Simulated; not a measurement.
# Pb4Mg4F2, PBE: a self-consistent calculation at fixed positions

Program: an electronic-structure code (development build), plane waves with its own PAW datasets. The cell is a known structure type with other elements put in, at an estimated volume. It was generated, and needn't be a real material.

## Input

Lengths are in Å, energies in eV and positions fractional. Keys for the starting density, mixing and convergence are left out.

```yaml
crystal:
  lattice:
    - [4.598819, 0.0, 0.0]
    - [0.0, 4.598819, 0.0]
    - [0.0, 0.0, 11.13834]
  atoms:
    - { symbol: Pb, position: [0.0, 0.5, 0.867] }
    - { symbol: Pb, position: [0.5, 0.0, 0.133] }
    - { symbol: Mg, position: [0.0, 0.0, 0.0] }
    - { symbol: Mg, position: [0.5, 0.5, 0.0] }
    - { symbol: Mg, position: [0.0, 0.5, 0.631] }
    - { symbol: Mg, position: [0.5, 0.0, 0.369] }
    - { symbol: F, position: [0.0, 0.5, 0.253] }
    - { symbol: F, position: [0.5, 0.0, 0.747] }
    - { symbol: Pb, position: [0.0, 0.0, 0.5] }
    - { symbol: Pb, position: [0.5, 0.5, 0.5] }
kpoints:
  mp_grid: { grid: [4, 4, 2], shift: [0.0, 0.0, 0.0] }
magnetization:
  spin_polarized: false
scf:
  occupations: { method: fermi_dirac }
  lower_state_search: "off"
hamiltonian:
  pseudopotentials: { kind: paw }
  xc: pbe
basis:
  ecutwfc: 420
```

## Result

- Free energy: -56931.5263 eV per cell, -5693.1526 eV per atom (its zero depends on the PAW datasets)
- Energy extrapolated to zero smearing: -56931.4200 eV per cell
- Valence electrons: 110
- k-points at the start of the run: 12
- Spin: not polarised

Electrons near each atom are the smooth valence density's integral over a sphere (radii in Å: Pb 1.40, Mg 1.40, F 0.96). The spheres may overlap, only waves up to 11 Å⁻¹ are summed, and the values aren't ionic charges.

| Atom | Electrons |
|---|---|
| Pb 1 | 12.20 |
| Pb 2 | 12.20 |
| Mg 3 | 9.10 |
| Mg 4 | 9.10 |
| Mg 5 | 9.17 |
| Mg 6 | 9.17 |
| F 7 | 6.56 |
| F 8 | 6.56 |
| Pb 9 | 12.20 |
| Pb 10 | 12.20 |

Long-wave Fourier components of the smooth valence density, as its integral over the cell times exp(-iG·r), in electrons:

| h k l | d, Å | Re | Im |
|---|---|---|---|
| 0 0 1 | 11.138 | -2.80 | 0.00 |
| 0 0 2 | 5.569 | 23.2 | 0.00 |
| 0 1 1 | 4.251 | 0.00 | -13.7 |
| 0 1 -1 | 4.251 | 0.00 | 13.7 |
| 1 0 1 | 4.251 | 0.00 | 13.7 |
| 1 0 -1 | 4.251 | 0.00 | -13.7 |
| 0 0 3 | 3.713 | -4.42 | 0.00 |
| 0 1 2 | 3.546 | 0.00 | -2.70 |
| 0 1 -2 | 3.546 | 0.00 | 2.70 |
| 1 0 2 | 3.546 | 0.00 | 2.70 |
| 1 0 -2 | 3.546 | 0.00 | -2.70 |
| 1 1 0 | 3.252 | -11.8 | 0.00 |
| 1 -1 0 | 3.252 | -11.8 | 0.00 |
| 1 1 1 | 3.122 | -1.65 | 0.00 |

This state isn't known to be the ground state.
